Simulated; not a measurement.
# F5RhZn, a composed functional: a self-consistent calculation at fixed positions

Program: an electronic-structure code (development build), plane waves with its own PAW datasets. The cell is a crystal's, with a point defect. It was generated, and needn't be a real material.

## Input

Lengths are in Å, energies in eV and positions fractional. Keys for the starting density, mixing and convergence are left out.

```yaml
crystal:
  lattice:
    - [2.495479, 4.248552, -0.016585]
    - [-2.470969, 4.234401, -0.013339]
    - [-0.011163, -2.843578, 4.588875]
  atoms:
    - { symbol: F, position: [0.218143, 0.602149, 0.755274] }
    - { symbol: F, position: [0.940588, 0.251204, 0.785035] }
    - { symbol: F, position: [0.631086, 0.883558, 0.766244] }
    - { symbol: F, position: [0.104337, 0.749451, 0.236703] }
    - { symbol: F, position: [0.379746, 0.090936, 0.200431] }
    - { symbol: Rh, position: [0.037095, 0.989671, 0.00951] }
    - { symbol: Zn, position: [0.502588, 0.481627, 0.481294] }
kpoints:
  mp_grid: { grid: [3, 3, 2], shift: [0, 0, 0] }
magnetization:
  spin_polarized: false
scf:
  occupations: { method: gaussian, width: 0.0432 }
hamiltonian:
  pseudopotentials: { kind: paw }
  xc:
    exchange: pbe
    correlation: pbe
    exx: { coeff: 0.313, omega: 0.102 }
basis:
  ecutwfc: 420
```

## Result

The hybrid ran on the mesh above. Its free energy and density were then corrected to a 5×5×4 mesh, by adding the change that a PBE run showed between the two meshes.

- Free energy: -13762.2432 eV per cell, -1966.0347 eV per atom (its zero depends on the PAW datasets)
- Valence electrons: 64
- k-points at the start of the run: 10
- Spin: not polarised

Electrons near each atom are the smooth valence density's integral over a sphere (radii in Å: F 0.96, Rh 1.40, Zn 1.40). The spheres may overlap, only waves up to 11 Å⁻¹ are summed, and the values aren't ionic charges.

| Atom | Electrons |
|---|---|
| F 1 | 6.78 |
| F 2 | 6.78 |
| F 3 | 6.77 |
| F 4 | 6.81 |
| F 5 | 6.95 |
| Rh 6 | 17.45 |
| Zn 7 | 11.12 |

Long-wave Fourier components of the smooth valence density, as its integral over the cell times exp(-iG·r), in electrons:

| h k l | d, Å | Re | Im |
|---|---|---|---|
| 0 0 1 | 4.579 | 8.38 | 4.81 |
| 1 0 0 | 4.095 | 6.08 | -10.1 |
| 0 1 0 | 4.079 | 8.24 | 4.37 |
| 1 1 -1 | 4.061 | -1.92 | -2.85 |
| 1 0 -1 | 3.650 | 29.0 | -6.09 |
| 0 1 -1 | 3.634 | 21.3 | 5.36 |
| 1 1 0 | 3.598 | 17.1 | 3.01 |
| 1 1 -2 | 2.678 | 17.8 | -7.94 |
| 1 0 1 | 2.676 | 9.66 | -0.90 |
| 0 1 1 | 2.674 | 19.9 | -3.77 |
| 1 -1 0 | 2.483 | 6.35 | 0.48 |
| 2 1 -1 | 2.463 | 4.80 | -6.57 |
| 1 2 -1 | 2.451 | 1.64 | 4.92 |
| 1 0 -2 | 2.320 | 1.98 | 3.43 |

This state isn't known to be the ground state.
